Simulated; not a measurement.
# Pt4Yb4As4, a composed functional: a self-consistent calculation at fixed positions

Program: an electronic-structure code (development build), plane waves with its own PAW datasets. The cell is a crystal's, with a point defect. It was generated, and needn't be a real material.

## Input

Lengths are in Å, energies in eV and positions fractional. Keys for the starting density, mixing and convergence are left out.

```yaml
crystal:
  lattice:
    - [6.921785, -0.072096, 0.028706]
    - [-0.043435, 4.21264, 0.01734]
    - [0.033483, 0.033572, 8.156387]
  atoms:
    - { symbol: Pt, position: [0.836358, 0.238826, 0.057113] }
    - { symbol: Pt, position: [0.651979, 0.725776, 0.585799] }
    - { symbol: Pt, position: [0.39012, 0.238112, 0.463625] }
    - { symbol: Yb, position: [0.180556, 0.791991, 0.96012] }
    - { symbol: Yb, position: [0.990472, 0.268093, 0.700699] }
    - { symbol: Yb, position: [0.545882, 0.731245, 0.167727] }
    - { symbol: Yb, position: [0.485111, 0.284923, 0.819903] }
    - { symbol: Pt, position: [0.993179, 0.788651, 0.339233] }
    - { symbol: As, position: [0.244105, 0.250262, 0.112316] }
    - { symbol: As, position: [0.26748, 0.697557, 0.621847] }
    - { symbol: As, position: [0.748397, 0.260151, 0.368712] }
    - { symbol: As, position: [0.764785, 0.725849, 0.855342] }
kpoints:
  mp_grid: { grid: [3, 4, 3], shift: [0.0, 0.5, 0.0] }
magnetization:
  spin_polarized: false
scf:
  occupations: { method: fermi_dirac }
  lower_state_search: "off"
hamiltonian:
  pseudopotentials: { kind: paw }
  xc: { exchange: { rpw86: 0.79, b88: 0.21 }, correlation: vwn5 }
basis:
  ecutwfc: 420
```

## Result

- Free energy: -126189.6158 eV per cell, -10515.8013 eV per atom (its zero depends on the PAW datasets)
- Energy extrapolated to zero smearing: -126189.3972 eV per cell
- Valence electrons: 228
- k-points at the start of the run: 18
- Spin: not polarised

Electrons near each atom are the smooth valence density's integral over a sphere (radii in Å: Pt 1.40, Yb 1.40, As 1.40). The spheres may overlap, only waves up to 11 Å⁻¹ are summed, and the values aren't ionic charges.

| Atom | Electrons |
|---|---|
| Pt 1 | 17.02 |
| Pt 2 | 17.13 |
| Pt 3 | 17.00 |
| Yb 4 | 22.51 |
| Yb 5 | 22.18 |
| Yb 6 | 22.13 |
| Yb 7 | 22.29 |
| Pt 8 | 16.78 |
| As 9 | 14.44 |
| As 10 | 14.34 |
| As 11 | 14.17 |
| As 12 | 14.54 |

Long-wave Fourier components of the smooth valence density, as its integral over the cell times exp(-iG·r), in electrons:

| h k l | d, Å | Re | Im |
|---|---|---|---|
| 0 0 1 | 8.156 | 11.5 | 13.9 |
| 1 0 0 | 6.920 | -8.82 | 3.10 |
| 1 0 1 | 5.299 | 10.7 | -4.59 |
| 1 0 -1 | 5.255 | -2.77 | -10.1 |
| 0 1 0 | 4.212 | -6.97 | -1.50 |
| 0 0 2 | 4.078 | 0.82 | -6.67 |
| 0 1 1 | 3.755 | 14.1 | -5.03 |
| 0 1 -1 | 3.730 | -4.98 | 15.3 |
| 1 -1 0 | 3.632 | 8.53 | -2.43 |
| 1 1 0 | 3.565 | 11.6 | -6.93 |
| 1 0 2 | 3.526 | -11.3 | -11.9 |
| 1 0 -2 | 3.501 | 10.3 | -22.1 |
| 2 0 0 | 3.460 | -0.33 | -2.14 |
| 1 -1 -1 | 3.321 | -5.83 | -1.46 |

This state isn't known to be the ground state.
